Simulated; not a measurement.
# Sr2SbFeO6, PBE: a self-consistent calculation at fixed positions

Program: an electronic-structure code (development build), plane waves with its own PAW datasets. The cell is a crystal's, with a point defect. It was generated, and needn't be a real material.

## Input

Lengths are in Å, energies in eV and positions fractional. Keys for the starting density, mixing and convergence are left out.

```yaml
crystal:
  lattice:
    - [-0.035334, 5.408764, 0.030702]
    - [5.666096, -0.035334, -0.033014]
    - [2.839394, 2.664383, -3.904029]
  atoms:
    - { symbol: Sr, position: [0.247068, 0.74353, 0.482904] }
    - { symbol: Sr, position: [0.76535, 0.258301, 0.467605] }
    - { symbol: Sb, position: [0.965506, 0.977799, 0.04698] }
    - { symbol: Fe, position: [0.500877, 0.482977, 0.01228] }
    - { symbol: O, position: [0.779061, 0.736272, 0.498364] }
    - { symbol: O, position: [0.211973, 0.227372, 0.546366] }
    - { symbol: O, position: [0.27708, 0.251092, 0.992163] }
    - { symbol: O, position: [0.246659, 0.798594, 0.957432] }
    - { symbol: O, position: [0.772141, 0.776319, 0.954305] }
    - { symbol: O, position: [0.7697, 0.283767, 0.953444] }
kpoints:
  mp_grid: { grid: [4, 4, 5], shift: [0.0, 0.0, 0.5] }
magnetization:
  spin_polarized: false
scf:
  occupations: { method: fermi_dirac }
  lower_state_search: "off"
hamiltonian:
  pseudopotentials: { kind: paw }
  xc: pbe
basis:
  ecutwfc: 420
```

## Result

- Free energy: -21460.0509 eV per cell, -2146.0051 eV per atom (its zero depends on the PAW datasets)
- Energy extrapolated to zero smearing: -21459.9411 eV per cell
- Valence electrons: 87
- k-points at the start of the run: 42
- Spin: not polarised

Electrons near each atom are the smooth valence density's integral over a sphere (radii in Å: Sr 1.40, Sb 1.40, Fe 1.40, O 0.95). The spheres may overlap, only waves up to 11 Å⁻¹ are summed, and the values aren't ionic charges.

| Atom | Electrons |
|---|---|
| Sr 1 | 8.09 |
| Sr 2 | 8.07 |
| Sb 3 | 14.66 |
| Fe 4 | 16.35 |
| O 5 | 5.87 |
| O 6 | 5.73 |
| O 7 | 5.73 |
| O 8 | 5.78 |
| O 9 | 5.76 |
| O 10 | 5.75 |

Long-wave Fourier components of the smooth valence density, as its integral over the cell times exp(-iG·r), in electrons:

| h k l | d, Å | Re | Im |
|---|---|---|---|
| 0 1 1 | 4.611 | -0.75 | -2.09 |
| 0 1 0 | 4.559 | -1.17 | -0.04 |
| 1 0 0 | 4.469 | 1.20 | 2.37 |
| 1 0 1 | 4.422 | -3.77 | 0.43 |
| 1 -1 0 | 3.937 | 21.3 | -3.92 |
| 0 0 1 | 3.902 | 20.6 | 0.10 |
| 1 1 1 | 3.887 | 21.4 | 0.05 |
| 0 2 1 | 2.833 | 19.2 | 5.46 |
| 1 -1 -1 | 2.795 | 18.5 | -0.78 |
| 1 1 2 | 2.754 | 18.1 | 2.17 |
| 1 1 0 | 2.754 | 18.2 | 1.87 |
| 1 -1 1 | 2.749 | 19.1 | -4.06 |
| 2 0 1 | 2.704 | 18.2 | -0.18 |
| 1 -2 -1 | 2.412 | -1.29 | 2.67 |

This state isn't known to be the ground state.
